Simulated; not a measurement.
# Li2SBi2, r2SCAN: a self-consistent calculation at fixed positions

Program: an electronic-structure code (development build), plane waves with its own PAW datasets. The cell is a crystal's, with a point defect. It was generated, and needn't be a real material.

## Input

Lengths are in Å, energies in eV and positions fractional. Keys for the starting density, mixing and convergence are left out.

```yaml
crystal:
  lattice:
    - [4.111442, -0.021696, -0.083927]
    - [-0.021696, 4.042695, -0.047026]
    - [-0.137633, -0.07712, 6.757791]
  atoms:
    - { symbol: Li, position: [0.990202, 0.022676, 0.037501] }
    - { symbol: Li, position: [0.444542, 0.51541, 0.999015] }
    - { symbol: S, position: [0.434784, 0.918, 0.838795] }
    - { symbol: Bi, position: [0.022391, 0.561626, 0.691572] }
    - { symbol: Bi, position: [0.497471, 0.03228, 0.346427] }
kpoints:
  mp_grid: { grid: [5, 5, 3], shift: [0.0, 0.5, 0.0] }
magnetization:
  spin_polarized: false
scf:
  occupations: { method: methfessel_paxton, width: 0.1292 }
  lower_state_search: "off"
hamiltonian:
  pseudopotentials: { kind: paw }
  xc: r2scan
basis:
  ecutwfc: 500
```

## Result

- Free energy: -26138.3395 eV per cell, -5227.6679 eV per atom (its zero depends on the PAW datasets)
- Energy extrapolated to zero smearing: -26138.3394 eV per cell
- Valence electrons: 42
- k-points at the start of the run: 38
- Spin: not polarised

Electrons near each atom are the smooth valence density's integral over a sphere (radii in Å: Li 1.40, S 1.32, Bi 1.40). The spheres may overlap, only waves up to 11 Å⁻¹ are summed, and the values aren't ionic charges.

| Atom | Electrons |
|---|---|
| Li 1 | 2.82 |
| Li 2 | 3.32 |
| S 3 | 5.53 |
| Bi 4 | 12.86 |
| Bi 5 | 12.76 |

Long-wave Fourier components of the smooth valence density, as its integral over the cell times exp(-iG·r), in electrons:

| h k l | d, Å | Re | Im |
|---|---|---|---|
| 0 0 1 | 6.752 | -4.21 | 5.08 |
| 1 0 0 | 4.109 | -3.58 | -3.81 |
| 0 1 0 | 4.042 | 3.93 | 3.61 |
| 1 0 -1 | 3.576 | -1.93 | -13.9 |
| 0 1 -1 | 3.504 | 5.54 | 14.0 |
| 1 0 1 | 3.448 | 2.55 | 12.0 |
| 0 1 1 | 3.433 | -6.70 | -12.5 |
| 0 0 2 | 3.376 | -7.29 | 4.47 |
| 1 -1 0 | 2.898 | -13.9 | -2.05 |
| 1 1 0 | 2.865 | -11.8 | 3.40 |
| 1 1 -1 | 2.681 | 9.45 | -1.18 |
| 1 -1 -1 | 2.675 | 8.04 | 5.62 |
| 1 0 -2 | 2.663 | -2.24 | 14.0 |
| 1 -1 1 | 2.651 | 8.40 | -0.21 |

This state isn't known to be the ground state.
